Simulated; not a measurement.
# F6HgBiCs2, r2SCAN: a self-consistent calculation at fixed positions

Program: an electronic-structure code (development build), plane waves with its own PAW datasets. The cell is a known structure type with other elements put in, then strained and with its atoms displaced. It was generated, and needn't be a real material.

## Input

Lengths are in Å, energies in eV and positions fractional. Keys for the starting density, mixing and convergence are left out.

```yaml
crystal:
  lattice:
    - [-0.116011, 4.602392, 4.726549]
    - [4.792152, -0.076415, 4.686953]
    - [4.811995, 4.582639, -0.096258]
  atoms:
    - { symbol: F, position: [0.769308, 0.24435, 0.249465] }
    - { symbol: F, position: [0.232786, 0.760091, 0.253406] }
    - { symbol: F, position: [0.235961, 0.755946, 0.766882] }
    - { symbol: F, position: [0.759639, 0.238103, 0.762695] }
    - { symbol: F, position: [0.252136, 0.235186, 0.753585] }
    - { symbol: F, position: [0.755636, 0.763212, 0.235895] }
    - { symbol: Hg, position: [0.495976, 0.499281, 0.487533] }
    - { symbol: Bi, position: [0.988552, 0.993331, 0.009106] }
    - { symbol: Cs, position: [0.254793, 0.238736, 0.25122] }
    - { symbol: Cs, position: [0.755954, 0.751863, 0.753729] }
kpoints:
  mp_grid: { grid: [3, 4, 3], shift: [0.5, 0.5, 0.5] }
magnetization:
  spin_polarized: false
scf:
  occupations: { method: fermi_dirac, width: 0.1249 }
  lower_state_search: "off"
hamiltonian:
  pseudopotentials: { kind: paw }
  xc: r2scan
basis:
  ecutwfc: 500
```

## Result

- Free energy: -42475.4517 eV per cell, -4247.5452 eV per atom (its zero depends on the PAW datasets)
- Energy extrapolated to zero smearing: -42475.3896 eV per cell
- Valence electrons: 95
- k-points at the start of the run: 18
- Spin: not polarised

Electrons near each atom are the smooth valence density's integral over a sphere (radii in Å: F 0.96, Hg 1.40, Bi 1.40, Cs 1.40). The spheres may overlap, only waves up to 11 Å⁻¹ are summed, and the values aren't ionic charges.

| Atom | Electrons |
|---|---|
| F 1 | 6.68 |
| F 2 | 6.71 |
| F 3 | 6.68 |
| F 4 | 6.70 |
| F 5 | 6.68 |
| F 6 | 6.71 |
| Hg 7 | 18.44 |
| Bi 8 | 12.57 |
| Cs 9 | 6.67 |
| Cs 10 | 6.67 |

Long-wave Fourier components of the smooth valence density, as its integral over the cell times exp(-iG·r), in electrons:

| h k l | d, Å | Re | Im |
|---|---|---|---|
| 1 0 0 | 5.544 | -2.71 | 0.36 |
| 0 0 1 | 5.515 | -3.41 | -1.98 |
| 0 1 0 | 5.488 | -2.32 | 0.40 |
| 1 1 1 | 5.370 | -4.97 | -1.18 |
| 0 1 1 | 4.858 | 29.2 | 1.60 |
| 1 1 0 | 4.753 | 29.1 | 2.15 |
| 1 0 1 | 4.630 | 29.0 | 1.91 |
| 1 0 -1 | 3.447 | 18.6 | 1.41 |
| 1 -1 0 | 3.386 | 18.3 | -0.30 |
| 1 2 1 | 3.350 | 17.8 | 2.83 |
| 0 1 -1 | 3.337 | 17.9 | 0.43 |
| 1 1 2 | 3.318 | 17.6 | 4.99 |
| 2 1 1 | 3.296 | 17.3 | 1.57 |
| 1 -1 -1 | 2.947 | -5.43 | 1.41 |

This state isn't known to be the ground state.
